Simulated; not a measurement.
# Ca2Cu2P, r2SCAN: a self-consistent calculation at fixed positions

Program: an electronic-structure code (development build), plane waves with its own PAW datasets. The cell is a crystal's, with a point defect. It was generated, and needn't be a real material.

## Input

Lengths are in Å, energies in eV and positions fractional. Keys for the starting density, mixing and convergence are left out.

```yaml
crystal:
  lattice:
    - [4.072098, -0.040781, 0.096252]
    - [2.093617, -5.906051, -0.05045]
    - [-0.110388, -0.080086, -4.867984]
  atoms:
    - { symbol: Ca, position: [0.099073, 0.71753, 0.750585] }
    - { symbol: Ca, position: [0.895939, 0.263101, 0.259966] }
    - { symbol: Cu, position: [0.474013, 0.13715, 0.733034] }
    - { symbol: Cu, position: [0.578428, 0.883798, 0.251354] }
    - { symbol: P, position: [0.190401, 0.568849, 0.237363] }
kpoints:
  mp_grid: { grid: [5, 3, 4], shift: [0.0, 0.0, 0.0] }
magnetization:
  spin_polarized: false
scf:
  occupations: { method: methfessel_paxton, width: 0.0678 }
  lower_state_search: "off"
hamiltonian:
  pseudopotentials: { kind: paw }
  xc: r2scan
basis:
  ecutwfc: 500
```

## Result

- Free energy: -17665.7391 eV per cell, -3533.1478 eV per atom (its zero depends on the PAW datasets)
- Energy extrapolated to zero smearing: -17665.7392 eV per cell
- Valence electrons: 63
- k-points at the start of the run: 31
- Spin: not polarised

Electrons near each atom are the smooth valence density's integral over a sphere (radii in Å: Ca 1.40, Cu 1.40, P 1.39). The spheres may overlap, only waves up to 11 Å⁻¹ are summed, and the values aren't ionic charges.

| Atom | Electrons |
|---|---|
| Ca 1 | 8.53 |
| Ca 2 | 8.50 |
| Cu 3 | 18.20 |
| Cu 4 | 18.27 |
| P 5 | 4.59 |

Long-wave Fourier components of the smooth valence density, as its integral over the cell times exp(-iG·r), in electrons:

| h k l | d, Å | Re | Im |
|---|---|---|---|
| 0 1 0 | 5.882 | 18.7 | -0.11 |
| 0 0 1 | 4.862 | -2.12 | -3.74 |
| 1 1 0 | 3.870 | -21.5 | 10.0 |
| 1 0 0 | 3.820 | -18.2 | 2.45 |
| 0 1 1 | 3.812 | 9.32 | 1.99 |
| 0 1 -1 | 3.687 | -12.1 | 1.51 |
| 1 0 -1 | 3.087 | -12.9 | 1.84 |
| 1 1 -1 | 3.078 | 22.2 | -2.78 |
| 1 1 1 | 2.980 | -19.6 | 1.74 |
| 0 2 0 | 2.941 | -9.75 | -2.59 |
| 1 0 1 | 2.927 | 15.5 | -2.11 |
| 1 2 0 | 2.853 | -19.1 | -0.28 |
| 1 -1 0 | 2.794 | -20.8 | 2.63 |
| 0 2 1 | 2.555 | 28.9 | -2.80 |

This state isn't known to be the ground state.
